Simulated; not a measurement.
# O6N2CuTe, r2SCAN +U: a self-consistent calculation at fixed positions

Program: an electronic-structure code (development build), plane waves with its own PAW datasets. The cell is a known structure type with other elements put in, then strained and with its atoms displaced. It was generated, and needn't be a real material.

## Input

Lengths are in Å, energies in eV and positions fractional. Keys for the starting density, mixing and convergence are left out.

```yaml
crystal:
  lattice:
    - [0.008552, 4.792928, 0.010962]
    - [4.763037, 0.008552, -0.009974]
    - [2.393569, 2.392195, -3.75804]
  atoms:
    - { symbol: O, position: [0.146043, 0.290475, 0.046839] }
    - { symbol: O, position: [0.295179, 0.792913, 0.971579] }
    - { symbol: O, position: [0.814662, 0.721896, 0.98706] }
    - { symbol: O, position: [0.737846, 0.202982, 0.965702] }
    - { symbol: O, position: [0.301921, 0.289527, 0.428225] }
    - { symbol: O, position: [0.712038, 0.71359, 0.590104] }
    - { symbol: "N", position: [0.75127, 0.247577, 0.507371] }
    - { symbol: "N", position: [0.222571, 0.74464, 0.526901] }
    - { symbol: Cu, position: [0.029658, 0.020758, 0.96921] }
    - { symbol: Te, position: [0.490666, 0.521271, 0.021893] }
kpoints:
  mp_grid: { grid: [5, 5, 5], shift: [0.0, 0.0, 0.5] }
magnetization:
  spin_polarized: true
scf:
  occupations: { method: fermi_dirac }
hamiltonian:
  pseudopotentials: { kind: paw }
  xc: r2scan
  hubbard:
    projectors: all-electron-ortho-atomic
    sites: [{ species: Cu, l: d, u_eff: 4.86 }]
basis:
  ecutwfc: 500
```

## Result

- Free energy: -17771.1438 eV per cell, -1777.1144 eV per atom (its zero depends on the PAW datasets)
- Energy extrapolated to zero smearing: -17771.0792 eV per cell
- Valence electrons: 81
- k-points at the start of the run: 63
- Spin: collinear
- Total spin moment of the cell: about 3.0 μB

Electrons near each atom are the smooth valence density's integral over a sphere (radii in Å: O 0.95, N 1.02, Cu 1.40, Te 1.40). The spheres may overlap, only waves up to 11 Å⁻¹ are summed, and the values aren't ionic charges. The spin moments are the program's own, from other spheres that don't overlap.

| Atom | Electrons | Spin moment, μB |
|---|---|---|
| O 1 | 5.82 | -0.18 |
| O 2 | 6.27 | 0.01 |
| O 3 | 6.00 | -0.10 |
| O 4 | 5.79 | -0.32 |
| O 5 | 6.23 | 0.02 |
| O 6 | 5.94 | -0.22 |
| N 7 | 4.05 | 1.62 |
| N 8 | 4.06 | 1.82 |
| Cu 9 | 21.79 | -0.04 |
| Te 10 | 18.97 | 0.00 |

Eigenvalues of the Hubbard occupation matrices (spin up; spin down):

- Cu 9 3d: 0.62 0.96 0.97 0.97 0.99; 0.57 0.98 0.99 0.99 0.99

Long-wave Fourier components of the smooth valence density, as its integral over the cell times exp(-iG·r), in electrons:

| h k l | d, Å | Re | Im |
|---|---|---|---|
| 1 0 0 | 4.050 | 5.55 | -2.74 |
| 1 0 1 | 4.033 | 3.67 | 1.11 |
| 0 1 1 | 4.031 | 0.98 | 5.60 |
| 0 1 0 | 4.016 | 2.87 | -0.30 |
| 0 0 1 | 3.759 | 29.4 | 3.68 |
| 1 1 1 | 3.385 | 26.5 | -3.97 |
| 1 -1 0 | 3.372 | 25.1 | 2.55 |
| 1 -1 -1 | 2.518 | 15.6 | 3.70 |
| 1 1 0 | 2.515 | 18.1 | -5.06 |
| 1 1 2 | 2.515 | 17.6 | 1.78 |
| 1 -1 1 | 2.502 | 17.5 | 2.30 |
| 2 0 1 | 2.396 | 20.7 | -3.76 |
| 0 2 1 | 2.381 | 19.9 | -4.94 |
| 1 0 -1 | 2.225 | 12.3 | -4.53 |

This state isn't known to be the ground state.
